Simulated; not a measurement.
# ReTmO6Ba2, r2SCAN: a self-consistent calculation at fixed positions

Program: an electronic-structure code (development build), plane waves with its own PAW datasets. The cell is strained, with displaced atoms. It was generated, and needn't be a real material.

## Input

Lengths are in Å, energies in eV and positions fractional. Keys for the starting density, mixing and convergence are left out.

```yaml
crystal:
  lattice:
    - [-0.07667, 4.111236, 4.075181]
    - [4.430696, -0.154981, 4.153493]
    - [4.346803, 4.105655, -0.071088]
  atoms:
    - { symbol: Re, position: [0.930116, 0.992478, 0.0041] }
    - { symbol: Tm, position: [0.501155, 0.519991, 0.538235] }
    - { symbol: O, position: [0.741977, 0.274154, 0.265529] }
    - { symbol: O, position: [0.248592, 0.723948, 0.276612] }
    - { symbol: O, position: [0.197173, 0.793262, 0.750177] }
    - { symbol: O, position: [0.733306, 0.273236, 0.775569] }
    - { symbol: O, position: [0.240562, 0.290293, 0.743237] }
    - { symbol: O, position: [0.748477, 0.764523, 0.252917] }
    - { symbol: Ba, position: [0.264625, 0.289276, 0.192018] }
    - { symbol: Ba, position: [0.759555, 0.724612, 0.781647] }
kpoints:
  mp_grid: { grid: [4, 4, 4], shift: [0.0, 0.5, 0.0] }
magnetization:
  spin_polarized: false
scf:
  occupations: { method: gaussian, width: 0.1381 }
  lower_state_search: standard
hamiltonian:
  pseudopotentials: { kind: paw }
  xc: r2scan
basis:
  ecutwfc: 500
```

## Result

- Free energy: -39150.0129 eV per cell, -3915.0013 eV per atom (its zero depends on the PAW datasets)
- Energy extrapolated to zero smearing: -39149.9663 eV per cell
- Valence electrons: 94
- k-points at the start of the run: 32
- Spin: not polarised

Electrons near each atom are the smooth valence density's integral over a sphere (radii in Å: Re 1.40, Tm 1.40, O 0.95, Ba 1.40). The spheres may overlap, only waves up to 11 Å⁻¹ are summed, and the values aren't ionic charges.

| Atom | Electrons |
|---|---|
| Re 1 | 14.20 |
| Tm 2 | 21.60 |
| O 3 | 5.58 |
| O 4 | 5.59 |
| O 5 | 5.70 |
| O 6 | 5.86 |
| O 7 | 5.65 |
| O 8 | 5.91 |
| Ba 9 | 7.38 |
| Ba 10 | 7.38 |

Long-wave Fourier components of the smooth valence density, as its integral over the cell times exp(-iG·r), in electrons:

| h k l | d, Å | Re | Im |
|---|---|---|---|
| 0 1 0 | 5.029 | -12.4 | 2.97 |
| 0 0 1 | 4.904 | -4.76 | 4.58 |
| 1 0 0 | 4.901 | -7.93 | 5.02 |
| 1 1 1 | 4.788 | -9.20 | 11.6 |
| 0 1 1 | 4.425 | 27.5 | -7.48 |
| 1 0 1 | 4.182 | 27.2 | 2.72 |
| 1 1 0 | 4.148 | 27.5 | 5.68 |
| 1 -1 0 | 3.097 | 22.3 | 2.71 |
| 1 2 1 | 3.027 | 19.1 | 0.23 |
| 1 0 -1 | 3.025 | 20.1 | 5.88 |
| 0 1 -1 | 2.999 | 21.0 | 0.30 |
| 1 1 2 | 2.984 | 17.8 | -3.03 |
| 2 1 1 | 2.894 | 16.1 | 1.76 |
| 0 2 1 | 2.676 | -9.31 | 8.49 |

This state isn't known to be the ground state.
